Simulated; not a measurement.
# Sc3Ag3Sb3, a composed functional: a self-consistent calculation at fixed positions

Program: an electronic-structure code (development build), plane waves with its own PAW datasets. The cell is a known structure type with other elements put in, then strained and with its atoms displaced. It was generated, and needn't be a real material.

## Input

Lengths are in Å, energies in eV and positions fractional. Keys for the starting density, mixing and convergence are left out.

```yaml
crystal:
  lattice:
    - [3.614167, 6.284971, -0.011378]
    - [-3.646405, 6.303583, -0.05364]
    - [0.025893, -0.022999, 4.372379]
  atoms:
    - { symbol: Sc, position: [0.558138, 0.43106, 0.514449] }
    - { symbol: Sc, position: [0.423855, 0.008423, 0.4844] }
    - { symbol: Sc, position: [0.996763, 0.569791, 0.517094] }
    - { symbol: Ag, position: [0.237778, 0.768267, 0.989] }
    - { symbol: Ag, position: [0.766604, 0.983804, 0.974429] }
    - { symbol: Ag, position: [0.999693, 0.245479, 0.021668] }
    - { symbol: Sb, position: [0.648349, 0.667197, 0.019161] }
    - { symbol: Sb, position: [0.337623, 0.342588, 0.006904] }
    - { symbol: Sb, position: [0.014262, 0.994715, 0.507539] }
kpoints:
  mp_grid: { grid: [2, 2, 3], shift: [0, 0, 0] }
magnetization:
  spin_polarized: false
scf:
  occupations: { method: gaussian, width: 0.0258 }
hamiltonian:
  pseudopotentials: { kind: paw }
  xc:
    exchange: pbe
    correlation: pbe
    exx: { coeff: 0.187, omega: 0.303 }
basis:
  ecutwfc: 420
```

## Result

The hybrid ran on the mesh above. Its free energy and density were then corrected to a 3×3×4 mesh, by adding the change that a PBE run showed between the two meshes.

- Free energy: -48653.6454 eV per cell, -5405.9606 eV per atom (its zero depends on the PAW datasets)
- Valence electrons: 135
- k-points at the start of the run: 8
- Spin: not polarised

Electrons near each atom are the smooth valence density's integral over a sphere (radii in Å: Sc 1.40, Ag 1.40, Sb 1.40). The spheres may overlap, only waves up to 11 Å⁻¹ are summed, and the values aren't ionic charges.

| Atom | Electrons |
|---|---|
| Sc 1 | 9.38 |
| Sc 2 | 9.37 |
| Sc 3 | 9.33 |
| Ag 4 | 18.24 |
| Ag 5 | 18.12 |
| Ag 6 | 18.13 |
| Sb 7 | 13.27 |
| Sb 8 | 13.27 |
| Sb 9 | 13.26 |

Long-wave Fourier components of the smooth valence density, as its integral over the cell times exp(-iG·r), in electrons:

| h k l | d, Å | Re | Im |
|---|---|---|---|
| 0 1 0 | 6.303 | 11.3 | 2.03 |
| 1 1 0 | 6.294 | 12.2 | -0.94 |
| 1 0 0 | 6.275 | 10.9 | -2.60 |
| 0 0 1 | 4.372 | 33.3 | 0.93 |
| 1 2 0 | 3.641 | 8.81 | 15.2 |
| 1 -1 0 | 3.630 | 12.3 | 13.7 |
| 2 1 0 | 3.625 | 8.12 | -16.7 |
| 0 1 -1 | 3.619 | 3.50 | 0.07 |
| 1 1 -1 | 3.608 | 7.46 | -3.20 |
| 1 0 1 | 3.596 | -0.21 | 1.43 |
| 1 0 -1 | 3.579 | 2.19 | 0.20 |
| 1 1 1 | 3.573 | -3.55 | 2.18 |
| 0 1 1 | 3.567 | -1.57 | 3.34 |
| 0 2 0 | 3.151 | 2.74 | 5.32 |

This state isn't known to be the ground state.
